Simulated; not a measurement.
# YRu2Si2, a composed functional: a self-consistent calculation at fixed positions

Program: an electronic-structure code (development build), plane waves with its own PAW datasets. The cell is strained, with displaced atoms. It was generated, and needn't be a real material.

## Input

Lengths are in Å, energies in eV and positions fractional. Keys for the starting density, mixing and convergence are left out.

```yaml
crystal:
  lattice:
    - [0.001373, 4.144584, 0.00934]
    - [4.138016, 0.001373, 0.007265]
    - [2.061358, 2.062261, -4.758201]
  atoms:
    - { symbol: "Y", position: [0.001868, 0.023977, 0.995895] }
    - { symbol: Ru, position: [0.742918, 0.255313, 0.48021] }
    - { symbol: Ru, position: [0.205353, 0.721999, 0.529022] }
    - { symbol: Si, position: [0.381135, 0.323202, 0.221349] }
    - { symbol: Si, position: [0.599499, 0.644115, 0.780591] }
kpoints:
  mp_grid: { grid: [5, 5, 4], shift: [0.5, 0.5, 0.0] }
magnetization:
  spin_polarized: false
scf:
  occupations: { method: cold, width: 0.0167 }
  lower_state_search: "off"
hamiltonian:
  pseudopotentials: { kind: paw }
  xc: { exchange: r2scan, correlation: pbe }
basis:
  ecutwfc: 500
```

## Result

- Free energy: -16920.9293 eV per cell, -3384.1859 eV per atom (its zero depends on the PAW datasets)
- Energy extrapolated to zero smearing: -16920.9294 eV per cell
- Valence electrons: 51
- k-points at the start of the run: 51
- Spin: not polarised

Electrons near each atom are the smooth valence density's integral over a sphere (radii in Å: Y 1.40, Ru 1.40, Si 1.40). The spheres may overlap, only waves up to 11 Å⁻¹ are summed, and the values aren't ionic charges.

| Atom | Electrons |
|---|---|
| Y 1 | 8.89 |
| Ru 2 | 15.35 |
| Ru 3 | 15.38 |
| Si 4 | 4.06 |
| Si 5 | 4.08 |

Long-wave Fourier components of the smooth valence density, as its integral over the cell times exp(-iG·r), in electrons:

| h k l | d, Å | Re | Im |
|---|---|---|---|
| 0 0 1 | 4.766 | -17.0 | 0.95 |
| 1 0 0 | 3.807 | 6.51 | 0.18 |
| 0 1 0 | 3.801 | 2.17 | -1.39 |
| 1 0 1 | 3.795 | 4.64 | 0.05 |
| 0 1 1 | 3.791 | 1.95 | -1.23 |
| 1 1 1 | 2.929 | -11.5 | -4.27 |
| 1 -1 0 | 2.927 | -11.9 | -1.12 |
| 1 0 -1 | 2.527 | 0.44 | -0.96 |
| 0 1 -1 | 2.525 | 9.03 | -0.22 |
| 1 0 2 | 2.516 | 1.67 | -0.12 |
| 0 1 2 | 2.516 | 7.56 | -0.35 |
| 1 1 0 | 2.502 | 19.0 | 2.93 |
| 1 -1 -1 | 2.495 | 20.1 | 2.32 |
| 1 -1 1 | 2.494 | 19.6 | 1.67 |

This state isn't known to be the ground state.
